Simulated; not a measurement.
# Lu6Sb2Fe, PBE: a self-consistent calculation at fixed positions

Program: an electronic-structure code (development build), plane waves with its own PAW datasets. The cell is strained, with displaced atoms. It was generated, and needn't be a real material.

## Input

Lengths are in Å, energies in eV and positions fractional. Keys for the starting density, mixing and convergence are left out.

```yaml
crystal:
  lattice:
    - [8.042628, 0.030186, 0.046462]
    - [-3.995172, 6.833334, -0.030417]
    - [0.023933, -0.004274, 4.249904]
  atoms:
    - { symbol: Lu, position: [0.607574, 0.995576, 0.484649] }
    - { symbol: Lu, position: [0.391311, 0.388785, 0.49976] }
    - { symbol: Lu, position: [0.005595, 0.611942, 0.503508] }
    - { symbol: Sb, position: [0.332566, 0.667262, 0.998682] }
    - { symbol: Sb, position: [0.661084, 0.326326, 0.009406] }
    - { symbol: Lu, position: [0.234335, 0.001253, 0.997966] }
    - { symbol: Lu, position: [0.770584, 0.767142, 0.006061] }
    - { symbol: Lu, position: [0.99715, 0.234597, 0.001484] }
    - { symbol: Fe, position: [0.005045, 0.005606, 0.490229] }
kpoints:
  mp_grid: { grid: [3, 3, 4], shift: [0.5, 0.5, 0.5] }
magnetization:
  spin_polarized: false
scf:
  occupations: { method: cold, width: 0.2432 }
  lower_state_search: "off"
hamiltonian:
  pseudopotentials: { kind: paw }
  xc: pbe
basis:
  ecutwfc: 420
```

## Result

- Free energy: -105848.6416 eV per cell, -11760.9602 eV per atom (its zero depends on the PAW datasets)
- Energy extrapolated to zero smearing: -105848.6206 eV per cell
- Valence electrons: 196
- k-points at the start of the run: 18
- Spin: not polarised

Electrons near each atom are the smooth valence density's integral over a sphere (radii in Å: Lu 1.40, Sb 1.40, Fe 1.40). The spheres may overlap, only waves up to 11 Å⁻¹ are summed, and the values aren't ionic charges.

| Atom | Electrons |
|---|---|
| Lu 1 | 22.78 |
| Lu 2 | 22.78 |
| Lu 3 | 22.77 |
| Sb 4 | 13.26 |
| Sb 5 | 13.26 |
| Lu 6 | 22.94 |
| Lu 7 | 22.92 |
| Lu 8 | 22.93 |
| Fe 9 | 15.63 |

Long-wave Fourier components of the smooth valence density, as its integral over the cell times exp(-iG·r), in electrons:

| h k l | d, Å | Re | Im |
|---|---|---|---|
| 1 0 0 | 6.958 | 16.7 | -1.35 |
| 1 -1 0 | 6.912 | 16.1 | -0.12 |
| 0 1 0 | 6.848 | 17.7 | -0.28 |
| 0 0 1 | 4.250 | 9.21 | -3.66 |
| 2 -1 0 | 4.021 | -7.81 | -7.93 |
| 1 1 0 | 3.983 | -6.81 | 9.86 |
| 1 -2 0 | 3.958 | -6.21 | 9.58 |
| 1 0 1 | 3.641 | 13.2 | 2.37 |
| 1 -1 1 | 3.638 | 10.9 | -0.76 |
| 0 1 -1 | 3.614 | 10.7 | 2.02 |
| 1 0 -1 | 3.613 | 7.87 | 0.15 |
| 0 1 1 | 3.607 | 10.0 | -3.02 |
| 1 -1 -1 | 3.603 | 8.38 | -0.36 |
| 2 0 0 | 3.479 | 11.5 | -0.64 |

This state isn't known to be the ground state.
